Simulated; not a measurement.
# Ni2Cu2S4, PBEsol +U: a self-consistent calculation at fixed positions

Program: an electronic-structure code (development build), plane waves with its own PAW datasets. The cell is a known structure type with other elements put in, at an estimated volume. It was generated, and needn't be a real material.

## Input

Lengths are in Å, energies in eV and positions fractional. Keys for the starting density, mixing and convergence are left out.

```yaml
crystal:
  lattice:
    - [0.0, 5.19469937, 0.0]
    - [5.19469937, 0.0, 0.0]
    - [2.59734968, 2.59734968, -5.08694225]
  symmetry: { detect: false, time_reversal: true }
  atoms:
    - { symbol: Ni, position: [0.0, 0.0, 0.0], spin: 2.0 }
    - { symbol: Ni, position: [0.75, 0.25, 0.5], spin: 2.0 }
    - { symbol: Cu, position: [0.5, 0.5, 0.0], spin: 1.0 }
    - { symbol: Cu, position: [0.25, 0.75, 0.5], spin: 1.0 }
    - { symbol: S, position: [0.375, 0.397, 0.75] }
    - { symbol: S, position: [0.603, 0.125, 0.25] }
    - { symbol: S, position: [0.875, 0.853, 0.75] }
    - { symbol: S, position: [0.147, 0.625, 0.25] }
kpoints:
  mp_grid: { grid: [4, 4, 4], shift: [0.0, 0.0, 0.5] }
magnetization:
  spin_polarized: true
scf:
  occupations: { method: fermi_dirac }
  lower_state_search: standard
hamiltonian:
  pseudopotentials: { kind: paw }
  xc: pbesol
  hubbard:
    projectors: all-electron-atomic
    sites:
      - { species: Cu, l: d, u: 6.77, j: 0.86 }
      - { species: Ni, l: d, u: 2.38, j: 0.95 }
basis:
  ecutwfc: 420
```

## Result

- Free energy: -28326.0531 eV per cell, -3540.7566 eV per atom (its zero depends on the PAW datasets)
- Energy extrapolated to zero smearing: -28325.9578 eV per cell
- Valence electrons: 98
- k-points at the start of the run: 32
- Spin: collinear
- Total spin moment of the cell: about 0.0 μB

Electrons near each atom are the smooth valence density's integral over a sphere (radii in Å: Ni 1.38, Cu 1.40, S 1.32). The spheres may overlap, only waves up to 11 Å⁻¹ are summed, and the values aren't ionic charges. The spin moments are the program's own, from other spheres that don't overlap.

| Atom | Electrons | Spin moment, μB |
|---|---|---|
| Ni 1 | 17.54 | 0.86 |
| Ni 2 | 17.54 | -0.86 |
| Cu 3 | 19.19 | 0.01 |
| Cu 4 | 19.19 | -0.01 |
| S 5 | 5.47 | 0.00 |
| S 6 | 5.47 | 0.00 |
| S 7 | 5.47 | 0.00 |
| S 8 | 5.47 | 0.00 |

Long-wave Fourier components of the smooth valence density, as its integral over the cell times exp(-iG·r), in electrons:

| h k l | d, Å | Re | Im |
|---|---|---|---|
| 0 1 0 | 4.627 | -1.85 | 1.85 |
| 1 0 0 | 4.627 | -1.85 | -1.85 |
| 0 1 1 | 4.627 | -1.85 | -1.85 |
| 1 0 1 | 4.627 | -1.85 | 1.85 |
| 1 1 0 | 2.978 | 56.0 | 10.0 |
| 1 -1 1 | 2.978 | 56.0 | 10.0 |
| 1 -1 -1 | 2.978 | 56.0 | -10.0 |
| 1 1 2 | 2.978 | 56.0 | -10.0 |
| 0 1 -1 | 2.840 | -0.58 | -0.58 |
| 1 0 -1 | 2.840 | -0.58 | 0.58 |
| 0 1 2 | 2.840 | -0.58 | 0.58 |
| 1 0 2 | 2.840 | -0.58 | -0.58 |
| 0 2 1 | 2.597 | 44.7 | 0.00 |
| 2 0 1 | 2.597 | 44.7 | 0.00 |

This state isn't known to be the ground state.
